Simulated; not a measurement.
# Rh2PbMn, PBE: a self-consistent calculation at fixed positions

Program: an electronic-structure code (development build), plane waves with its own PAW datasets. The cell is strained, with displaced atoms. It was generated, and needn't be a real material.

## Input

Lengths are in Å, energies in eV and positions fractional. Keys for the starting density, mixing and convergence are left out.

```yaml
crystal:
  lattice:
    - [0.003412, 3.215737, 3.221207]
    - [3.230184, 0.014297, 3.210322]
    - [3.231386, 3.206054, 0.013095]
  atoms:
    - { symbol: Rh, position: [0.176804, 0.252279, 0.27893] }
    - { symbol: Rh, position: [0.721087, 0.817745, 0.681219] }
    - { symbol: Pb, position: [0.540425, 0.45987, 0.507642] }
    - { symbol: Mn, position: [0.011042, 0.130448, 0.949603] }
kpoints:
  mp_grid: { grid: [5, 5, 5], shift: [0.5, 0.5, 0.0] }
magnetization:
  spin_polarized: false
scf:
  occupations: { method: fermi_dirac, width: 0.1069 }
  lower_state_search: "off"
hamiltonian:
  pseudopotentials: { kind: paw }
  xc: pbe
basis:
  ecutwfc: 420
```

## Result

- Free energy: -28607.8811 eV per cell, -7151.9703 eV per atom (its zero depends on the PAW datasets)
- Energy extrapolated to zero smearing: -28607.7280 eV per cell
- Valence electrons: 63
- k-points at the start of the run: 63
- Spin: not polarised

Electrons near each atom are the smooth valence density's integral over a sphere (radii in Å: Rh 1.40, Pb 1.40, Mn 1.40). The spheres may overlap, only waves up to 11 Å⁻¹ are summed, and the values aren't ionic charges.

| Atom | Electrons |
|---|---|
| Rh 1 | 16.45 |
| Rh 2 | 16.39 |
| Pb 3 | 12.48 |
| Mn 4 | 14.57 |

Long-wave Fourier components of the smooth valence density, as its integral over the cell times exp(-iG·r), in electrons:

| h k l | d, Å | Re | Im |
|---|---|---|---|
| 1 1 1 | 3.723 | -0.21 | -6.10 |
| 1 0 0 | 3.718 | 6.16 | 2.57 |
| 0 0 1 | 3.703 | -5.47 | 3.13 |
| 0 1 0 | 3.701 | 4.17 | -11.8 |
| 0 1 1 | 3.229 | -5.15 | -1.46 |
| 1 1 0 | 3.209 | -6.43 | -10.6 |
| 1 0 1 | 3.204 | -1.98 | -9.41 |
| 1 2 1 | 2.277 | 22.1 | -7.15 |
| 1 1 2 | 2.276 | 27.9 | 2.65 |
| 2 1 1 | 2.276 | 25.2 | 1.60 |
| 1 0 -1 | 2.276 | 27.1 | -1.44 |
| 1 -1 0 | 2.273 | 24.4 | 11.5 |
| 0 1 -1 | 2.259 | 21.5 | -10.8 |
| 1 2 2 | 1.947 | -1.39 | -7.22 |

This state isn't known to be the ground state.
